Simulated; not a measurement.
# Zn2Ni2Cu4, LDA: a self-consistent calculation at fixed positions

Program: an electronic-structure code (development build), plane waves with its own PAW datasets. The cell is strained, with displaced atoms. It was generated, and needn't be a real material.

## Input

Lengths are in Å, energies in eV and positions fractional. Keys for the starting density, mixing and convergence are left out.

```yaml
crystal:
  lattice:
    - [3.62397, 0.025157, -3.607238]
    - [-0.002865, 3.562081, -0.028022]
    - [3.616071, -0.030887, 3.599339]
  atoms:
    - { symbol: Zn, position: [0.254541, 0.432207, 0.324413] }
    - { symbol: Zn, position: [0.708903, 0.539246, 0.784296] }
    - { symbol: Ni, position: [0.938279, 0.997437, 0.969951], spin: 2, spin_axis: [-0.49999, -0.86603, 0.0] }
    - { symbol: Ni, position: [0.49483, 0.017705, 0.460696], spin: 2, spin_axis: [1.0, 1.0e-05, 0.0] }
    - { symbol: Cu, position: [0.249099, 0.510064, 0.722543], spin: 1, spin_axis: [-0.50002, 0.86602, 0.0] }
    - { symbol: Cu, position: [0.722496, 0.533969, 0.223929], spin: 1, spin_axis: [-0.49998, -0.86604, 0.0] }
    - { symbol: Cu, position: [0.962578, 0.005044, 0.488746], spin: 1, spin_axis: [1.0, 3.0e-05, 0.0] }
    - { symbol: Cu, position: [0.478117, 0.929906, 0.050074], spin: 1, spin_axis: [-0.50003, 0.86601, 0.0] }
kpoints:
  mp_grid: { grid: [4, 5, 4], shift: [0.0, 0.0, 0.0] }
magnetization:
  noncollinear: true
  spin_orbit: false
scf:
  occupations: { method: gaussian, width: 0.0297 }
hamiltonian:
  pseudopotentials: { kind: paw }
  xc: lda
basis:
  ecutwfc: 420
```

## Result

- Free energy: -44259.8137 eV per cell, -5532.4767 eV per atom (its zero depends on the PAW datasets)
- Energy extrapolated to zero smearing: -44259.8125 eV per cell
- Valence electrons: 136
- k-points at the start of the run: 42
- Spin: spinor wavefunctions, with every site's spin moment under 0.01 μB

Electrons near each atom are the smooth valence density's integral over a sphere (radii in Å: Zn 1.40, Ni 1.38, Cu 1.40). The spheres may overlap, only waves up to 11 Å⁻¹ are summed, and the values aren't ionic charges.

| Atom | Electrons |
|---|---|
| Zn 1 | 12.28 |
| Zn 2 | 11.88 |
| Ni 3 | 17.81 |
| Ni 4 | 18.32 |
| Cu 5 | 18.97 |
| Cu 6 | 19.26 |
| Cu 7 | 18.87 |
| Cu 8 | 19.33 |

Long-wave Fourier components of the smooth valence density, as the integral over the cell of the density times exp(-iG·r), in electrons:

| h k l | d, Å | Re | Im |
|---|---|---|---|
| 1 0 0 | 5.113 | -7.33 | 6.67 |
| 0 0 1 | 5.102 | -3.22 | -6.59 |
| 1 0 1 | 3.620 | 9.02 | 22.3 |
| 1 0 -1 | 3.603 | -15.2 | 1.02 |
| 0 1 0 | 3.562 | 10.9 | 7.52 |
| 0 1 -1 | 2.937 | 1.62 | 17.6 |
| 1 1 0 | 2.936 | -1.92 | 0.74 |
| 1 -1 0 | 2.909 | 11.5 | 12.3 |
| 0 1 1 | 2.904 | -1.35 | 3.13 |
| 2 0 0 | 2.557 | 5.89 | 11.3 |
| 1 1 -1 | 2.553 | 16.1 | -26.9 |
| 0 0 2 | 2.551 | 9.89 | 5.03 |
| 1 -1 1 | 2.541 | -14.0 | 0.61 |
| 1 1 1 | 2.537 | -14.7 | -3.31 |

This state isn't known to be the ground state.
